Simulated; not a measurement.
# Au8Ir4, a composed functional: a self-consistent calculation at fixed positions

Program: an electronic-structure code (development build), plane waves with its own PAW datasets. The cell is a known structure type with other elements put in, at an estimated volume. It was generated, and needn't be a real material.

## Input

Lengths are in Å, energies in eV and positions fractional. Keys for the starting density, mixing and convergence are left out.

```yaml
crystal:
  lattice:
    - [11.47890309, 0.0, 0.0]
    - [0.0, 3.45524209, 0.0]
    - [0.0, 0.0, 4.69593821]
  atoms:
    - { symbol: Au, position: [0.3081, 0.25, 0.1998] }
    - { symbol: Au, position: [0.1919, 0.75, 0.6998] }
    - { symbol: Au, position: [0.8081, 0.25, 0.3002] }
    - { symbol: Au, position: [0.6919, 0.75, 0.8002] }
    - { symbol: Ir, position: [0.1346, 0.25, 0.978] }
    - { symbol: Ir, position: [0.3654, 0.75, 0.478] }
    - { symbol: Ir, position: [0.6346, 0.25, 0.522] }
    - { symbol: Ir, position: [0.8654, 0.75, 0.022] }
    - { symbol: Au, position: [0.9484, 0.25, 0.7712] }
    - { symbol: Au, position: [0.5516, 0.75, 0.2712] }
    - { symbol: Au, position: [0.4484, 0.25, 0.7288] }
    - { symbol: Au, position: [0.0516, 0.75, 0.2288] }
kpoints:
  mp_grid: { grid: [2, 5, 4], shift: [0.0, 0.5, 0.0] }
magnetization:
  spin_polarized: false
scf:
  occupations: { method: gaussian, width: 0.0119 }
  lower_state_search: "off"
hamiltonian:
  pseudopotentials: { kind: paw }
  xc: { exchange: { b88: 0.5, pbe: 0.5 }, correlation: lda }
basis:
  ecutwfc: 420
```

## Result

- Free energy: -154246.2135 eV per cell, -12853.8511 eV per atom (its zero depends on the PAW datasets)
- Energy extrapolated to zero smearing: -154246.2131 eV per cell
- Valence electrons: 220
- k-points at the start of the run: 18
- Spin: not polarised

Electrons near each atom are the smooth valence density's integral over a sphere (radii in Å: Au 1.40, Ir 1.40). The spheres may overlap, only waves up to 11 Å⁻¹ are summed, and the values aren't ionic charges.

| Atom | Electrons |
|---|---|
| Au 1 | 18.79 |
| Au 2 | 18.79 |
| Au 3 | 18.79 |
| Au 4 | 18.79 |
| Ir 5 | 17.47 |
| Ir 6 | 17.47 |
| Ir 7 | 17.47 |
| Ir 8 | 17.47 |
| Au 9 | 18.62 |
| Au 10 | 18.62 |
| Au 11 | 18.62 |
| Au 12 | 18.62 |

Long-wave Fourier components of the smooth valence density, as its integral over the cell times exp(-iG·r), in electrons:

| h k l | d, Å | Re | Im |
|---|---|---|---|
| 2 0 0 | 5.739 | -3.58 | 0.00 |
| 1 0 1 | 4.346 | 35.1 | 0.00 |
| 1 0 -1 | 4.346 | 35.1 | 0.00 |
| 2 0 1 | 3.634 | 8.29 | 0.00 |
| 2 0 -1 | 3.634 | -8.29 | 0.00 |
| 3 0 1 | 2.966 | -16.0 | 0.00 |
| 3 0 -1 | 2.966 | -16.0 | 0.00 |
| 2 1 0 | 2.960 | 19.5 | 0.00 |
| 2 -1 0 | 2.960 | -19.5 | 0.00 |
| 4 0 0 | 2.870 | -20.2 | 0.00 |
| 0 1 1 | 2.783 | 6.92 | 0.00 |
| 0 1 -1 | 2.783 | -6.92 | 0.00 |
| 1 1 1 | 2.705 | -37.1 | 0.00 |
| 1 1 -1 | 2.705 | -37.1 | 0.00 |

This state isn't known to be the ground state.
